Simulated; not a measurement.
# Fe2O4SnPb, PBE: a self-consistent calculation at fixed positions

Program: an electronic-structure code (development build), plane waves with its own PAW datasets. The cell is a crystal's, with a point defect. It was generated, and needn't be a real material.

## Input

Lengths are in Å, energies in eV and positions fractional. Keys for the starting density, mixing and convergence are left out.

```yaml
crystal:
  lattice:
    - [4.626346, 2.674381, 0.065755]
    - [-1.570902, 2.724241, -0.013147]
    - [0.081771, -1.794874, 5.35632]
  atoms:
    - { symbol: Fe, position: [0.00937, 0.010122, 0.992542] }
    - { symbol: Fe, position: [0.471495, 0.528271, 0.976741] }
    - { symbol: O, position: [0.121507, 0.3041, 0.657373] }
    - { symbol: O, position: [0.612073, 0.787903, 0.695039] }
    - { symbol: O, position: [0.339877, 0.246774, 0.312966] }
    - { symbol: O, position: [0.898627, 0.651929, 0.302017] }
    - { symbol: Sn, position: [0.233813, 0.738342, 0.48642] }
    - { symbol: Pb, position: [0.778788, 0.224354, 0.498903] }
kpoints:
  mp_grid: { grid: [4, 6, 4], shift: [0.0, 0.0, 0.5] }
magnetization:
  spin_polarized: false
scf:
  occupations: { method: fermi_dirac }
  lower_state_search: "off"
hamiltonian:
  pseudopotentials: { kind: paw }
  xc: pbe
total_charge: -1
basis:
  ecutwfc: 420
```

## Result

- Free energy: -29127.9717 eV per cell, -3640.9965 eV per atom (its zero depends on the PAW datasets)
- Energy extrapolated to zero smearing: -29127.7184 eV per cell
- Valence electrons: 85
- k-points at the start of the run: 48
- Spin: not polarised

Electrons near each atom are the smooth valence density's integral over a sphere (radii in Å: Fe 1.40, O 0.95, Sn 1.40, Pb 1.40). The spheres may overlap, only waves up to 11 Å⁻¹ are summed, and the values aren't ionic charges.

| Atom | Electrons |
|---|---|
| Fe 1 | 15.41 |
| Fe 2 | 15.38 |
| O 3 | 6.01 |
| O 4 | 5.75 |
| O 5 | 5.95 |
| O 6 | 5.93 |
| Sn 7 | 13.97 |
| Pb 8 | 13.03 |

Long-wave Fourier components of the smooth valence density, as its integral over the cell times exp(-iG·r), in electrons:

| h k l | d, Å | Re | Im |
|---|---|---|---|
| 0 0 1 | 5.359 | -2.71 | 1.17 |
| 1 0 0 | 5.291 | 4.55 | -5.34 |
| 1 0 -1 | 4.061 | -1.71 | 2.12 |
| 1 0 1 | 3.526 | -4.58 | -4.14 |
| 0 1 -1 | 3.024 | 1.78 | 1.07 |
| 0 1 0 | 3.011 | -2.10 | 1.25 |
| 0 0 2 | 2.680 | 24.0 | 4.56 |
| 1 1 -1 | 2.671 | 6.02 | -4.11 |
| 1 -1 0 | 2.662 | 14.2 | 6.76 |
| 2 0 0 | 2.646 | 7.61 | 2.75 |
| 1 -1 1 | 2.582 | 17.5 | 3.14 |
| 1 1 0 | 2.573 | 20.0 | -0.93 |
| 1 0 -2 | 2.538 | 0.71 | -1.45 |
| 2 0 -1 | 2.517 | 19.0 | -1.18 |

This state isn't known to be the ground state.
